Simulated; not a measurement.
# Be2C, r2SCAN: a self-consistent calculation at fixed positions

Program: an electronic-structure code (development build), plane waves with its own PAW datasets. The cell matches entry 9009053 of the Crystallography Open Database, at 1.015 times its volume per atom.

## Input

Lengths are in Å, energies in eV and positions fractional. Keys for the starting density, mixing and convergence are left out.

```yaml
crystal:
  lattice:
    - [0.0, 2.176081, 2.176081]
    - [2.176081, 0.0, 2.176081]
    - [2.176081, 2.176081, 0.0]
  atoms:
    - { symbol: Be, position: [0.25, 0.25, 0.25] }
    - { symbol: Be, position: [0.75, 0.75, 0.75] }
    - { symbol: C, position: [0.0, 0.0, 0.0] }
kpoints:
  mp_grid: { grid: [7, 7, 7], shift: [0.0, 0.0, 0.0] }
magnetization:
  spin_polarized: false
scf:
  occupations: { method: fermi_dirac }
  lower_state_search: "off"
hamiltonian:
  pseudopotentials: { kind: paw }
  xc: r2scan
basis:
  ecutwfc: 500
```

## Result

- Free energy: -439.2006 eV per cell, -146.4002 eV per atom (its zero depends on the PAW datasets)
- Energy extrapolated to zero smearing: -439.2006 eV per cell
- Valence electrons: 8
- k-points at the start of the run: 20
- Spin: not polarised

Electrons near each atom are the smooth valence density's integral over a sphere (radii in Å: Be 1.31, C 1.06). The spheres may overlap, only waves up to 11 Å⁻¹ are summed, and the values aren't ionic charges.

| Atom | Electrons |
|---|---|
| Be 1 | 3.08 |
| Be 2 | 3.08 |
| C 3 | 4.19 |

Long-wave Fourier components of the smooth valence density, as its integral over the cell times exp(-iG·r), in electrons:

| h k l | d, Å | Re | Im |
|---|---|---|---|
| 0 0 1 | 2.513 | 2.04 | 0.00 |
| 0 1 0 | 2.513 | 2.04 | 0.00 |
| 1 0 0 | 2.513 | 2.04 | 0.00 |
| 1 1 1 | 2.513 | 2.04 | 0.00 |
| 0 1 1 | 2.176 | 1.19 | 0.00 |
| 1 0 1 | 2.176 | 1.19 | 0.00 |
| 1 1 0 | 2.176 | 1.19 | 0.00 |
| 0 1 -1 | 1.539 | 0.35 | 0.00 |
| 1 0 -1 | 1.539 | 0.35 | 0.00 |
| 1 1 2 | 1.539 | 0.35 | 0.00 |
| 1 2 1 | 1.539 | 0.35 | 0.00 |
| 1 -1 0 | 1.539 | 0.35 | 0.00 |
| 2 1 1 | 1.539 | 0.35 | 0.00 |
| 1 1 -1 | 1.312 | 0.14 | 0.00 |

This state isn't known to be the ground state.
